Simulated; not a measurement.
# Rb2Co2O5, PBEsol: a self-consistent calculation at fixed positions

Program: an electronic-structure code (development build), plane waves with its own PAW datasets. The cell is a known structure type with other elements put in, at an estimated volume. It was generated, and needn't be a real material.

## Input

Lengths are in Å, energies in eV and positions fractional. Keys for the starting density, mixing and convergence are left out.

```yaml
crystal:
  lattice:
    - [0.0, 3.769438, 0.0]
    - [5.598496, -1.884719, 0.0]
    - [1.236863, 0.0, -6.766425]
  symmetry: { detect: false, time_reversal: true }
  atoms:
    - { symbol: Rb, position: [0.59812, 0.19624, 0.15275] }
    - { symbol: Rb, position: [0.40188, 0.80376, 0.84725] }
    - { symbol: Co, position: [0.85229, 0.70458, 0.4103], spin: 3.0 }
    - { symbol: Co, position: [0.14771, 0.29542, 0.5897], spin: 3.0 }
    - { symbol: O, position: [0.0, 0.0, 0.5] }
    - { symbol: O, position: [0.6772, 0.3544, 0.5224] }
    - { symbol: O, position: [0.3228, 0.6456, 0.4776] }
    - { symbol: O, position: [0.8767, 0.7534, 0.1609] }
    - { symbol: O, position: [0.1233, 0.2466, 0.8391] }
kpoints:
  mp_grid: { grid: [5, 3, 3], shift: [0.5, 0.0, 0.5] }
magnetization:
  spin_polarized: true
  magnetic_field: -287.85
scf:
  occupations: { method: fermi_dirac }
  lower_state_search: standard
hamiltonian:
  pseudopotentials: { kind: paw }
  xc: pbesol
basis:
  ecutwfc: 420
```

## Result

- Free energy: -19421.0908 eV per cell, -2157.8990 eV per atom (its zero depends on the PAW datasets)
- Energy extrapolated to zero smearing: -19420.9962 eV per cell
- Valence electrons: 82
- k-points at the start of the run: 23
- Spin: collinear
- Total spin moment of the cell: about -0.3 μB

Electrons near each atom are the smooth valence density's integral over a sphere (radii in Å: Rb 1.40, Co 1.39, O 0.95). The spheres may overlap, only waves up to 11 Å⁻¹ are summed, and the values aren't ionic charges. The spin moments are the program's own, from other spheres that don't overlap.

| Atom | Electrons | Spin moment, μB |
|---|---|---|
| Rb 1 | 7.49 | 0.01 |
| Rb 2 | 7.49 | -0.01 |
| Co 3 | 17.80 | -1.90 |
| Co 4 | 17.80 | 1.76 |
| O 5 | 5.58 | -0.04 |
| O 6 | 5.58 | -0.04 |
| O 7 | 5.58 | 0.01 |
| O 8 | 5.58 | -0.46 |
| O 9 | 5.58 | 0.44 |

Long-wave Fourier components of the smooth valence density, as its integral over the cell times exp(-iG·r), in electrons:

| h k l | d, Å | Re | Im |
|---|---|---|---|
| 0 0 1 | 6.766 | -29.0 | 0.00 |
| 0 1 0 | 5.507 | -4.85 | 0.00 |
| 0 1 1 | 4.706 | 26.2 | 0.00 |
| 0 1 -1 | 3.939 | -5.71 | 0.01 |
| 1 0 0 | 3.566 | 15.3 | 0.00 |
| 1 -1 0 | 3.566 | 15.3 | 0.00 |
| 0 0 2 | 3.383 | 17.6 | -0.01 |
| 1 0 1 | 3.234 | 5.47 | 0.00 |
| 1 -1 -1 | 3.234 | 5.47 | 0.00 |
| 0 1 2 | 3.146 | -28.2 | 0.00 |
| 1 0 -1 | 3.082 | -32.9 | 0.00 |
| 1 -1 1 | 3.082 | -32.9 | 0.00 |
| 0 2 0 | 2.754 | -31.9 | 0.00 |
| 0 2 1 | 2.728 | -4.50 | 0.00 |

This state isn't known to be the ground state.
